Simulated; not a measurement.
# O10In4As2, r2SCAN: a self-consistent calculation at fixed positions

Program: an electronic-structure code (development build), plane waves with its own PAW datasets. The cell is a known structure type with other elements put in, then strained and with its atoms displaced. It was generated, and needn't be a real material.

## Input

Lengths are in Å, energies in eV and positions fractional. Keys for the starting density, mixing and convergence are left out.

```yaml
crystal:
  lattice:
    - [5.400225, -0.061183, -0.038228]
    - [-0.730122, 6.221028, 0.000846]
    - [-2.327749, -2.251588, 6.125853]
  atoms:
    - { symbol: O, position: [0.081277, 0.932797, 0.24351] }
    - { symbol: O, position: [0.934274, 0.072642, 0.772558] }
    - { symbol: O, position: [0.266265, 0.53959, 0.990011] }
    - { symbol: O, position: [0.774597, 0.509793, 0.074796] }
    - { symbol: In, position: [0.155571, 0.600953, 0.226758] }
    - { symbol: In, position: [0.790135, 0.401447, 0.700075] }
    - { symbol: O, position: [0.939972, 0.289048, 0.432602] }
    - { symbol: O, position: [0.085635, 0.710184, 0.560213] }
    - { symbol: As, position: [0.164963, 0.191471, 0.407391] }
    - { symbol: As, position: [0.825306, 0.822511, 0.576088] }
    - { symbol: O, position: [0.303347, 0.344159, 0.320525] }
    - { symbol: O, position: [0.722552, 0.652963, 0.741753] }
    - { symbol: O, position: [0.405032, 0.156765, 0.591733] }
    - { symbol: O, position: [0.58397, 0.804515, 0.403989] }
    - { symbol: In, position: [0.546377, 0.773656, 0.988561] }
    - { symbol: In, position: [0.437382, 0.192788, 0.961409] }
kpoints:
  mp_grid: { grid: [4, 3, 3], shift: [0.0, 0.5, 0.0] }
magnetization:
  spin_polarized: false
scf:
  occupations: { method: fermi_dirac }
  lower_state_search: "off"
hamiltonian:
  pseudopotentials: { kind: paw }
  xc: r2scan
basis:
  ecutwfc: 500
```

## Result

- Free energy: -37850.5849 eV per cell, -2365.6616 eV per atom (its zero depends on the PAW datasets)
- Energy extrapolated to zero smearing: -37850.5849 eV per cell
- Valence electrons: 142
- k-points at the start of the run: 19
- Spin: not polarised

Electrons near each atom are the smooth valence density's integral over a sphere (radii in Å: O 0.95, In 1.40, As 1.40). The spheres may overlap, only waves up to 11 Å⁻¹ are summed, and the values aren't ionic charges.

| Atom | Electrons |
|---|---|
| O 1 | 5.97 |
| O 2 | 5.85 |
| O 3 | 5.83 |
| O 4 | 5.77 |
| In 5 | 12.19 |
| In 6 | 12.37 |
| O 7 | 6.16 |
| O 8 | 5.79 |
| As 9 | 19.69 |
| As 10 | 17.99 |
| O 11 | 6.14 |
| O 12 | 6.05 |
| O 13 | 5.99 |
| O 14 | 6.33 |
| In 15 | 11.51 |
| In 16 | 11.22 |

Long-wave Fourier components of the smooth valence density, as its integral over the cell times exp(-iG·r), in electrons:

| h k l | d, Å | Re | Im |
|---|---|---|---|
| 0 0 1 | 6.108 | -13.5 | -0.38 |
| 0 1 0 | 5.819 | -6.64 | 2.41 |
| 0 1 -1 | 5.224 | -10.7 | 2.34 |
| 1 0 0 | 4.923 | 8.88 | -0.67 |
| 1 0 -1 | 4.888 | 6.33 | 3.40 |
| 1 -1 0 | 4.324 | 18.0 | -2.05 |
| 1 1 -1 | 3.807 | 4.96 | 0.15 |
| 1 -1 -1 | 3.682 | -26.3 | 0.18 |
| 0 1 1 | 3.627 | -12.0 | 8.44 |
| 1 -1 1 | 3.394 | -2.09 | 1.84 |
| 1 1 0 | 3.369 | -20.9 | -2.53 |
| 1 0 1 | 3.257 | -51.3 | -7.78 |
| 1 0 -2 | 3.226 | -38.2 | 3.94 |
| 0 1 -2 | 3.205 | -12.5 | -5.88 |

This state isn't known to be the ground state.
